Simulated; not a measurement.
# N3P2Li2, r2SCAN: a self-consistent calculation at fixed positions

Program: an electronic-structure code (development build), plane waves with its own PAW datasets. The cell is a crystal's, with a point defect. It was generated, and needn't be a real material.

## Input

Lengths are in Å, energies in eV and positions fractional. Keys for the starting density, mixing and convergence are left out.

```yaml
crystal:
  lattice:
    - [0.000446, 4.577374, 0.000111]
    - [4.579093, 0.000446, 9.7e-05]
    - [2.289694, 2.288824, -3.562687]
  atoms:
    - { symbol: "N", position: [0.696251, 0.137071, 0.269986] }
    - { symbol: "N", position: [0.851483, 0.973634, 0.758213] }
    - { symbol: "N", position: [0.056631, 0.644862, 0.230539] }
    - { symbol: P, position: [0.990048, 0.008964, 0.004682] }
    - { symbol: P, position: [0.745642, 0.262049, 0.482201] }
    - { symbol: Li, position: [0.494312, 0.499435, 0.005096] }
    - { symbol: Li, position: [0.249067, 0.769998, 0.487728] }
kpoints:
  mp_grid: { grid: [5, 5, 5], shift: [0.0, 0.0, 0.5] }
magnetization:
  spin_polarized: false
scf:
  occupations: { method: fermi_dirac }
  lower_state_search: "off"
hamiltonian:
  pseudopotentials: { kind: paw }
  xc: r2scan
basis:
  ecutwfc: 500
```

## Result

- Free energy: -3086.0363 eV per cell, -440.8623 eV per atom (its zero depends on the PAW datasets)
- Energy extrapolated to zero smearing: -3086.0082 eV per cell
- Valence electrons: 31
- k-points at the start of the run: 63
- Spin: not polarised

Electrons near each atom are the smooth valence density's integral over a sphere (radii in Å: N 1.02, P 1.39, Li 1.40). The spheres may overlap, only waves up to 11 Å⁻¹ are summed, and the values aren't ionic charges.

| Atom | Electrons |
|---|---|
| N 1 | 5.51 |
| N 2 | 5.34 |
| N 3 | 5.30 |
| P 4 | 6.70 |
| P 5 | 7.27 |
| Li 6 | 3.06 |
| Li 7 | 2.99 |

Long-wave Fourier components of the smooth valence density, as its integral over the cell times exp(-iG·r), in electrons:

| h k l | d, Å | Re | Im |
|---|---|---|---|
| 0 1 0 | 3.852 | 4.62 | 0.11 |
| 0 1 1 | 3.852 | -0.66 | 4.96 |
| 1 0 0 | 3.851 | 5.10 | 6.04 |
| 1 0 1 | 3.851 | 0.52 | -0.86 |
| 0 0 1 | 3.563 | 0.19 | -4.20 |
| 1 1 1 | 3.238 | 3.04 | 0.79 |
| 1 -1 0 | 3.237 | -3.84 | 1.61 |
| 1 1 0 | 2.396 | 6.77 | 7.50 |
| 1 1 2 | 2.396 | 3.04 | -6.94 |
| 1 -1 -1 | 2.396 | 7.45 | -6.96 |
| 1 -1 1 | 2.396 | 2.78 | 7.78 |
| 0 2 1 | 2.289 | -1.39 | 2.91 |
| 2 0 1 | 2.289 | -0.85 | -0.18 |
| 0 1 -1 | 2.108 | -1.38 | -2.90 |

This state isn't known to be the ground state.
